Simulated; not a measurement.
# W2Rh6, LDA: a self-consistent calculation at fixed positions

Program: an electronic-structure code (development build), plane waves with its own PAW datasets. The cell matches entry 1523678 of the Crystallography Open Database, at 0.990 times its volume per atom.

## Input

Lengths are in Å, energies in eV and positions fractional. Keys for the starting density, mixing and convergence are left out.

```yaml
crystal:
  lattice:
    - [5.433938, 0.0, 0.0]
    - [-2.716969, 4.705932, 0.0]
    - [0.0, 0.0, 4.334794]
  atoms:
    - { symbol: W, position: [0.3333, 0.6667, 0.25], spin: 1, spin_axis: [-0.03151, 0.88411, 0.46621] }
    - { symbol: W, position: [0.6666, 0.3333, 0.75], spin: 1, spin_axis: [0.97806, 0.08785, -0.18887] }
    - { symbol: Rh, position: [0.833, 0.666, 0.25], spin: 1, spin_axis: [-0.85138, -0.40439, 0.33408] }
    - { symbol: Rh, position: [0.167, 0.833, 0.75], spin: 1, spin_axis: [-0.46739, 0.69303, -0.54887] }
    - { symbol: Rh, position: [0.334, 0.167, 0.25], spin: 1, spin_axis: [0.67109, 0.6003, 0.43507] }
    - { symbol: Rh, position: [0.167, 0.334, 0.75], spin: 1, spin_axis: [0.30988, 0.62995, 0.71214] }
    - { symbol: Rh, position: [0.833, 0.167, 0.25], spin: 1, spin_axis: [-0.11767, 0.68269, 0.72117] }
    - { symbol: Rh, position: [0.666, 0.833, 0.75], spin: 1, spin_axis: [-0.35641, -0.93333, 0.04326] }
kpoints:
  mp_grid: { grid: [4, 4, 4], shift: [0.0, 0.0, 0.5] }
magnetization:
  noncollinear: true
  spin_orbit: false
scf:
  occupations: { method: fermi_dirac }
hamiltonian:
  pseudopotentials: { kind: paw }
  xc: lda
basis:
  ecutwfc: 420
```

## Result

- Free energy: -57934.1650 eV per cell, -7241.7706 eV per atom (its zero depends on the PAW datasets)
- Energy extrapolated to zero smearing: -57934.0783 eV per cell
- Valence electrons: 130
- k-points at the start of the run: 32
- Spin: spinor wavefunctions, with every site's spin moment under 0.01 μB

Electrons near each atom are the smooth valence density's integral over a sphere (radii in Å: W 1.40, Rh 1.40). The spheres may overlap, only waves up to 11 Å⁻¹ are summed, and the values aren't ionic charges.

| Atom | Electrons |
|---|---|
| W 1 | 12.58 |
| W 2 | 12.58 |
| Rh 3 | 16.61 |
| Rh 4 | 16.61 |
| Rh 5 | 16.61 |
| Rh 6 | 16.61 |
| Rh 7 | 16.61 |
| Rh 8 | 16.61 |

Long-wave Fourier components of the smooth valence density, as its integral over the cell times exp(-iG·r), in electrons:

| h k l | d, Å | Re | Im |
|---|---|---|---|
| 0 1 0 | 4.706 | 3.18 | 0.00 |
| 1 0 0 | 4.706 | 3.18 | 0.00 |
| 1 -1 0 | 4.706 | 3.18 | 0.00 |
| 0 1 1 | 3.188 | -6.06 | 0.00 |
| 0 1 -1 | 3.188 | 6.06 | 0.00 |
| 1 0 1 | 3.188 | 6.06 | 0.00 |
| 1 0 -1 | 3.188 | -6.06 | 0.00 |
| 1 -1 1 | 3.188 | -6.06 | 0.00 |
| 1 -1 -1 | 3.188 | 6.06 | 0.00 |
| 1 1 0 | 2.717 | -6.59 | 0.00 |
| 1 -2 0 | 2.717 | -6.59 | 0.00 |
| 2 -1 0 | 2.717 | -6.59 | 0.01 |
| 0 2 0 | 2.353 | -30.1 | 0.00 |
| 2 0 0 | 2.353 | -30.1 | 0.00 |

This state isn't known to be the ground state.
